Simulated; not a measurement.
# Mn2PdRuLi2, PBE: a self-consistent calculation at fixed positions

Program: an electronic-structure code (development build), plane waves with its own PAW datasets. The cell is a crystal's, with a point defect. It was generated, and needn't be a real material.

## Input

Lengths are in Å, energies in eV and positions fractional. Keys for the starting density, mixing and convergence are left out.

```yaml
crystal:
  lattice:
    - [3.943684, -0.03348, 0.014822]
    - [-0.03348, 3.966345, 0.012984]
    - [0.021483, 0.01882, 5.636839]
  atoms:
    - { symbol: Mn, position: [0.020468, 0.994392, 0.985583] }
    - { symbol: Mn, position: [0.5089, 0.51087, 0.995762] }
    - { symbol: Pd, position: [0.020602, 0.502281, 0.774209] }
    - { symbol: Ru, position: [0.511898, 0.973976, 0.244855] }
    - { symbol: Li, position: [0.9981, 0.001807, 0.497802] }
    - { symbol: Li, position: [0.49218, 0.484169, 0.501834] }
kpoints:
  mp_grid: { grid: [5, 5, 3], shift: [0.5, 0.0, 0.5] }
magnetization:
  spin_polarized: false
scf:
  occupations: { method: cold, width: 0.2605 }
  lower_state_search: "off"
hamiltonian:
  pseudopotentials: { kind: paw }
  xc: pbe
basis:
  ecutwfc: 420
```

## Result

- Free energy: -21053.7567 eV per cell, -3508.9594 eV per atom (its zero depends on the PAW datasets)
- Energy extrapolated to zero smearing: -21053.7482 eV per cell
- Valence electrons: 70
- k-points at the start of the run: 38
- Spin: not polarised

Electrons near each atom are the smooth valence density's integral over a sphere (radii in Å: Mn 1.40, Pd 1.40, Ru 1.40, Li 1.40). The spheres may overlap, only waves up to 11 Å⁻¹ are summed, and the values aren't ionic charges.

| Atom | Electrons |
|---|---|
| Mn 1 | 14.84 |
| Mn 2 | 14.86 |
| Pd 3 | 17.75 |
| Ru 4 | 15.27 |
| Li 5 | 3.16 |
| Li 6 | 3.17 |

Long-wave Fourier components of the smooth valence density, as its integral over the cell times exp(-iG·r), in electrons:

| h k l | d, Å | Re | Im |
|---|---|---|---|
| 0 0 1 | 5.637 | 24.4 | 3.40 |
| 0 1 0 | 3.966 | -2.19 | 3.14 |
| 1 0 0 | 3.943 | 1.90 | -1.86 |
| 0 1 1 | 3.254 | -0.07 | -20.2 |
| 1 0 1 | 3.243 | 3.81 | 22.0 |
| 0 1 -1 | 3.233 | -2.96 | 23.0 |
| 1 0 -1 | 3.220 | -1.09 | -23.7 |
| 1 -1 0 | 2.820 | 3.60 | 1.89 |
| 0 0 2 | 2.818 | 3.62 | 4.87 |
| 1 1 0 | 2.773 | 3.47 | -1.13 |
| 1 -1 1 | 2.523 | 14.0 | -1.96 |
| 1 -1 -1 | 2.522 | 12.2 | -0.23 |
| 1 1 1 | 2.498 | 11.0 | -2.66 |
| 1 1 -1 | 2.478 | 14.9 | -1.39 |

This state isn't known to be the ground state.
